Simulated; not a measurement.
# CaAu2Ge2, r2SCAN: a self-consistent calculation at fixed positions

Program: an electronic-structure code (development build), plane waves with its own PAW datasets. The cell matches entry 7209401 of the Crystallography Open Database, at 1.036 times its volume per atom.

## Input

Lengths are in Å, energies in eV and positions fractional. Keys for the starting density, mixing and convergence are left out.

```yaml
crystal:
  lattice:
    - [0.0, 4.482863, 0.0]
    - [4.482863, 0.0, 0.0]
    - [2.241432, 2.241432, -5.176037]
  atoms:
    - { symbol: Ca, position: [0.0, 0.0, 0.0] }
    - { symbol: Au, position: [0.75, 0.25, 0.5] }
    - { symbol: Au, position: [0.25, 0.75, 0.5] }
    - { symbol: Ge, position: [0.379, 0.379, 0.242] }
    - { symbol: Ge, position: [0.621, 0.621, 0.758] }
kpoints:
  mp_grid: { grid: [5, 5, 4], shift: [0.0, 0.0, 0.5] }
magnetization:
  spin_polarized: false
scf:
  occupations: { method: gaussian, width: 0.1164 }
  lower_state_search: "off"
hamiltonian:
  pseudopotentials: { kind: paw }
  xc: r2scan
basis:
  ecutwfc: 500
```

## Result

- Free energy: -36756.7326 eV per cell, -7351.3465 eV per atom (its zero depends on the PAW datasets)
- Energy extrapolated to zero smearing: -36756.7237 eV per cell
- Valence electrons: 76
- k-points at the start of the run: 30
- Spin: not polarised

Electrons near each atom are the smooth valence density's integral over a sphere (radii in Å: Ca 1.40, Au 1.40, Ge 1.40). The spheres may overlap, only waves up to 11 Å⁻¹ are summed, and the values aren't ionic charges.

| Atom | Electrons |
|---|---|
| Ca 1 | 8.25 |
| Au 2 | 18.01 |
| Au 3 | 18.01 |
| Ge 4 | 13.09 |
| Ge 5 | 13.09 |

Long-wave Fourier components of the smooth valence density, as its integral over the cell times exp(-iG·r), in electrons:

| h k l | d, Å | Re | Im |
|---|---|---|---|
| 0 0 1 | 5.176 | -23.0 | 0.00 |
| 0 1 0 | 4.114 | -9.38 | 0.00 |
| 0 1 1 | 4.114 | -9.38 | 0.00 |
| 1 0 0 | 4.114 | -9.38 | 0.00 |
| 1 0 1 | 4.114 | -9.38 | 0.00 |
| 1 1 1 | 3.170 | 1.08 | 0.00 |
| 1 -1 0 | 3.170 | 1.10 | 0.00 |
| 0 1 2 | 2.734 | 17.0 | 0.00 |
| 1 0 2 | 2.734 | 17.0 | 0.00 |
| 0 1 -1 | 2.734 | 17.0 | 0.00 |
| 1 0 -1 | 2.734 | 17.0 | 0.00 |
| 1 1 2 | 2.703 | 27.2 | 0.00 |
| 1 1 0 | 2.703 | 27.2 | 0.00 |
| 1 -1 1 | 2.703 | 27.2 | 0.00 |

This state isn't known to be the ground state.
